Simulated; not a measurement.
# GeBaP2O8, r2SCAN: a self-consistent calculation at fixed positions

Program: an electronic-structure code (development build), plane waves with its own PAW datasets. The cell is a slab in vacuum. It was generated, and needn't be a real material.

## Input

Lengths are in Å, energies in eV and positions fractional. Keys for the starting density, mixing and convergence are left out.

```yaml
crystal:
  lattice:
    - [4.725494, 0.0, 0.0]
    - [-2.299515, 9.007456, 0.0]
    - [0.0, 0.0, 20.96493116]
  atoms:
    - { symbol: Ge, position: [0.842208, 0.087411, 0.47406316] }
    - { symbol: Ba, position: [0.598151, 0.717127, 0.55780687] }
    - { symbol: P, position: [0.335585, 0.036262, 0.57017966] }
    - { symbol: P, position: [0.891849, 0.38521, 0.54912767] }
    - { symbol: O, position: [0.180933, 0.11463, 0.51984839] }
    - { symbol: O, position: [0.496844, 0.061917, 0.42516325] }
    - { symbol: O, position: [0.610384, 0.626132, 0.42294936] }
    - { symbol: O, position: [0.067762, 0.557018, 0.52550702] }
    - { symbol: O, position: [0.835172, 0.884632, 0.45664305] }
    - { symbol: O, position: [0.600755, 0.41405, 0.57705064] }
    - { symbol: O, position: [0.829811, 0.286345, 0.49217941] }
    - { symbol: O, position: [0.604951, 0.021545, 0.54379449] }
kpoints:
  mp_grid: { grid: [4, 2, 1], shift: [0.5, 0.0, 0.0] }
magnetization:
  spin_polarized: false
scf:
  occupations: { method: fermi_dirac }
hamiltonian:
  pseudopotentials: { kind: paw }
  xc: r2scan
basis:
  ecutwfc: 500
```

## Result

- Free energy: -16322.6909 eV per cell, -1360.2242 eV per atom (its zero depends on the PAW datasets)
- Energy extrapolated to zero smearing: -16322.4630 eV per cell
- Valence electrons: 82
- k-points at the start of the run: 4
- Spin: not polarised

Electrons near each atom are the smooth valence density's integral over a sphere (radii in Å: Ge 1.40, Ba 1.40, P 1.39, O 0.95). The spheres may overlap, only waves up to 11 Å⁻¹ are summed, and the values aren't ionic charges.

| Atom | Electrons |
|---|---|
| Ge 1 | 14.10 |
| Ba 2 | 7.31 |
| P 3 | 7.28 |
| P 4 | 7.64 |
| O 5 | 5.90 |
| O 6 | 5.41 |
| O 7 | 5.13 |
| O 8 | 5.67 |
| O 9 | 5.46 |
| O 10 | 5.76 |
| O 11 | 5.95 |
| O 12 | 6.08 |

Long-wave Fourier components of the smooth valence density, as its integral over the cell times exp(-iG·r), in electrons:

| h k l | d, Å | Re | Im |
|---|---|---|---|
| 0 0 1 | 20.965 | -77.0 | 3.09 |
| 0 0 2 | 10.482 | 63.1 | -5.29 |
| 0 1 0 | 9.008 | 14.2 | -7.80 |
| 0 1 1 | 8.276 | -13.0 | 3.52 |
| 0 1 -1 | 8.276 | -14.9 | 12.4 |
| 0 0 3 | 6.988 | -44.1 | 6.10 |
| 0 1 2 | 6.832 | 11.7 | -0.22 |
| 0 1 -2 | 6.832 | 14.7 | -16.6 |
| 0 1 3 | 5.521 | -10.5 | -1.68 |
| 0 1 -3 | 5.521 | -13.4 | 19.7 |
| 0 0 4 | 5.241 | 24.5 | -5.54 |
| 1 0 0 | 4.579 | -3.48 | 24.0 |
| 1 -1 0 | 4.563 | -1.90 | 9.78 |
| 0 1 4 | 4.530 | 9.57 | 2.12 |

This state isn't known to be the ground state.
